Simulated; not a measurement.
# NiF6Pt, PBE +U: a self-consistent calculation at fixed positions

Program: an electronic-structure code (development build), plane waves with its own PAW datasets. The cell is strained, with displaced atoms. It was generated, and needn't be a real material.

## Input

Lengths are in Å, energies in eV and positions fractional. Keys for the starting density, mixing and convergence are left out.

```yaml
crystal:
  lattice:
    - [4.98828, -0.055347, 0.01934]
    - [-2.492228, 1.46847, 4.44522]
    - [2.542072, -4.353544, 0.010757]
  atoms:
    - { symbol: Ni, position: [0.526402, 0.470381, 0.460983], spin: 2.0 }
    - { symbol: F, position: [0.228187, 0.758886, 0.900343] }
    - { symbol: F, position: [0.846167, 0.726732, 0.636725] }
    - { symbol: F, position: [0.623016, 0.750875, 0.249639] }
    - { symbol: F, position: [0.774771, 0.238896, 0.104413] }
    - { symbol: F, position: [0.129574, 0.286413, 0.400569] }
    - { symbol: F, position: [0.358883, 0.244547, 0.737334] }
    - { symbol: Pt, position: [0.960302, 0.988481, 0.030072] }
kpoints:
  mp_grid: { grid: [5, 4, 5], shift: [0.5, 0.5, 0.0] }
magnetization:
  spin_polarized: true
scf:
  occupations: { method: fermi_dirac, width: 0.0248 }
hamiltonian:
  pseudopotentials: { kind: paw }
  xc: pbe
  hubbard:
    sites: [{ species: Ni, l: d, u_eff: 4.33 }]
    projectors: all-electron-ortho-atomic
basis:
  ecutwfc: 420
```

## Result

- Free energy: -23205.2047 eV per cell, -2900.6506 eV per atom (its zero depends on the PAW datasets)
- Energy extrapolated to zero smearing: -23205.2047 eV per cell
- Valence electrons: 78
- k-points at the start of the run: 50
- Spin: collinear
- Total spin moment of the cell: about 2.0 μB

Electrons near each atom are the smooth valence density's integral over a sphere (radii in Å: Ni 1.38, F 0.96, Pt 1.40). The spheres may overlap, only waves up to 11 Å⁻¹ are summed, and the values aren't ionic charges. The spin moments are the program's own, from other spheres that don't overlap.

| Atom | Electrons | Spin moment, μB |
|---|---|---|
| Ni 1 | 18.30 | 1.63 |
| F 2 | 6.75 | 0.02 |
| F 3 | 6.74 | 0.02 |
| F 4 | 6.88 | 0.03 |
| F 5 | 6.93 | 0.04 |
| F 6 | 6.70 | 0.04 |
| F 7 | 6.73 | 0.03 |
| Pt 8 | 18.12 | 0.04 |

Eigenvalues of the Hubbard occupation matrices (spin up; spin down):

- Ni 1 3d: 0.97 0.99 1.00 1.00 1.00; 0.12 0.14 0.99 0.99 1.00

Long-wave Fourier components of the smooth valence density, as its integral over the cell times exp(-iG·r), in electrons:

| h k l | d, Å | Re | Im |
|---|---|---|---|
| 0 1 0 | 4.455 | -2.71 | -1.76 |
| 1 -1 1 | 4.139 | -1.28 | 2.38 |
| 0 0 1 | 4.115 | -1.27 | -5.12 |
| 1 0 0 | 4.084 | -0.86 | 5.68 |
| 1 0 1 | 3.665 | 32.3 | 2.98 |
| 0 1 -1 | 3.630 | 31.4 | 3.53 |
| 1 -1 0 | 3.593 | 29.9 | -1.43 |
| 0 1 1 | 2.645 | 20.0 | 5.63 |
| 1 -2 1 | 2.644 | 15.7 | -4.26 |
| 1 1 0 | 2.642 | 15.1 | 2.38 |
| 1 -1 2 | 2.521 | 5.77 | -0.19 |
| 2 -1 1 | 2.494 | 5.89 | -1.31 |
| 1 0 -1 | 2.473 | 8.14 | -1.19 |
| 1 1 1 | 2.287 | 0.80 | -3.00 |

This state isn't known to be the ground state.
